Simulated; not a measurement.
# Cu4Ir8S16, a composed functional: a self-consistent calculation at fixed positions

Program: an electronic-structure code (development build), plane waves with its own PAW datasets. The cell is a slab in vacuum. It was generated, and needn't be a real material.

## Input

Lengths are in Å, energies in eV and positions fractional. Keys for the starting density, mixing and convergence are left out.

```yaml
crystal:
  lattice:
    - [7.156458, 0.0, 0.0]
    - [0.245103, -9.98161, 0.0]
    - [0.0, 0.0, 22.26269919]
  atoms:
    - { symbol: Cu, position: [0.122831, 0.885107, 0.38633583] }
    - { symbol: Cu, position: [0.61468, 0.377675, 0.53535326] }
    - { symbol: Cu, position: [0.621982, 0.630743, 0.38583162] }
    - { symbol: Cu, position: [0.113156, 0.125427, 0.53774698] }
    - { symbol: Ir, position: [0.112372, 0.506184, 0.46125785] }
    - { symbol: Ir, position: [0.619976, 0.99882, 0.61343305] }
    - { symbol: Ir, position: [0.37107, 0.25944, 0.38548125] }
    - { symbol: Ir, position: [0.86264, 0.755926, 0.53538344] }
    - { symbol: Ir, position: [0.618655, 0.00313, 0.45936246] }
    - { symbol: Ir, position: [0.114053, 0.500667, 0.61049685] }
    - { symbol: Ir, position: [0.864492, 0.255762, 0.3876718] }
    - { symbol: Ir, position: [0.366339, 0.750646, 0.53391792] }
    - { symbol: S, position: [0.108421, 0.26893, 0.458541] }
    - { symbol: S, position: [0.621541, 0.763532, 0.60802217] }
    - { symbol: S, position: [0.37447, 0.01934, 0.38591921] }
    - { symbol: S, position: [0.876705, 0.513621, 0.53576767] }
    - { symbol: S, position: [0.62028, 0.775935, 0.46632867] }
    - { symbol: S, position: [0.109965, 0.271586, 0.61443116] }
    - { symbol: S, position: [0.847088, 0.022528, 0.38525233] }
    - { symbol: S, position: [0.350441, 0.523872, 0.53712205] }
    - { symbol: S, position: [0.116866, 0.732918, 0.46751006] }
    - { symbol: S, position: [0.61329, 0.234223, 0.61819544] }
    - { symbol: S, position: [0.877802, 0.486612, 0.38180456] }
    - { symbol: S, position: [0.376461, 0.987583, 0.53930893] }
    - { symbol: S, position: [0.614003, 0.236517, 0.45594561] }
    - { symbol: S, position: [0.109507, 0.737704, 0.60823047] }
    - { symbol: S, position: [0.358976, 0.491906, 0.38523981] }
    - { symbol: S, position: [0.850515, 0.993394, 0.53531425] }
kpoints:
  mp_grid: { grid: [3, 2, 1], shift: [0.0, 0.5, 0.0] }
magnetization:
  spin_polarized: false
scf:
  occupations: { method: gaussian, width: 0.0192 }
  lower_state_search: "off"
hamiltonian:
  pseudopotentials: { kind: paw }
  xc: { exchange: r2scan, correlation: pbesol }
efield:
  axis: 3
  dipole_correction: true
  amplitude: 0.139
basis:
  ecutwfc: 500
```

## Result

- Free energy: -136777.2584 eV per cell, -4884.9021 eV per atom (its zero depends on the PAW datasets)
- Energy extrapolated to zero smearing: -136777.2581 eV per cell
- Valence electrons: 308
- k-points at the start of the run: 3
- Spin: not polarised

Electrons near each atom are the smooth valence density's integral over a sphere (radii in Å: Cu 1.40, Ir 1.40, S 1.32). The spheres may overlap, only waves up to 11 Å⁻¹ are summed, and the values aren't ionic charges.

| Atom | Electrons |
|---|---|
| Cu 1 | 18.40 |
| Cu 2 | 18.64 |
| Cu 3 | 18.43 |
| Cu 4 | 18.75 |
| Ir 5 | 16.23 |
| Ir 6 | 15.88 |
| Ir 7 | 15.90 |
| Ir 8 | 16.27 |
| Ir 9 | 16.29 |
| Ir 10 | 15.95 |
| Ir 11 | 16.00 |
| Ir 12 | 16.27 |
| S 13 | 5.49 |
| S 14 | 5.50 |
| S 15 | 5.43 |
| S 16 | 5.53 |
| S 17 | 5.73 |
| S 18 | 5.29 |
| S 19 | 5.47 |
| S 20 | 5.61 |
| S 21 | 5.72 |
| S 22 | 5.21 |
| S 23 | 5.44 |
| S 24 | 5.49 |
| S 25 | 5.61 |
| S 26 | 5.46 |
| S 27 | 5.42 |
| S 28 | 5.54 |

Long-wave Fourier components of the smooth valence density, as its integral over the cell times exp(-iG·r), in electrons:

| h k l | d, Å | Re | Im |
|---|---|---|---|
| 0 0 1 | 22.263 | -263 | -18.0 |
| 0 0 2 | 11.131 | 153 | 22.7 |
| 0 1 0 | 9.982 | 0.09 | 0.03 |
| 0 1 1 | 9.108 | -7.19 | -1.81 |
| 0 1 -1 | 9.108 | 7.14 | -3.02 |
| 0 1 2 | 7.431 | 11.0 | 7.11 |
| 0 1 -2 | 7.431 | -11.4 | 8.18 |
| 0 0 3 | 7.421 | -31.8 | -8.84 |
| 1 0 0 | 7.154 | 0.36 | 2.31 |
| 1 0 1 | 6.811 | -0.56 | -0.76 |
| 1 0 -1 | 6.811 | -0.69 | -2.81 |
| 1 0 2 | 6.018 | 0.69 | -1.13 |
| 1 0 -2 | 6.018 | 1.62 | 2.32 |
| 0 1 3 | 5.955 | -10.5 | -11.8 |

This state isn't known to be the ground state.
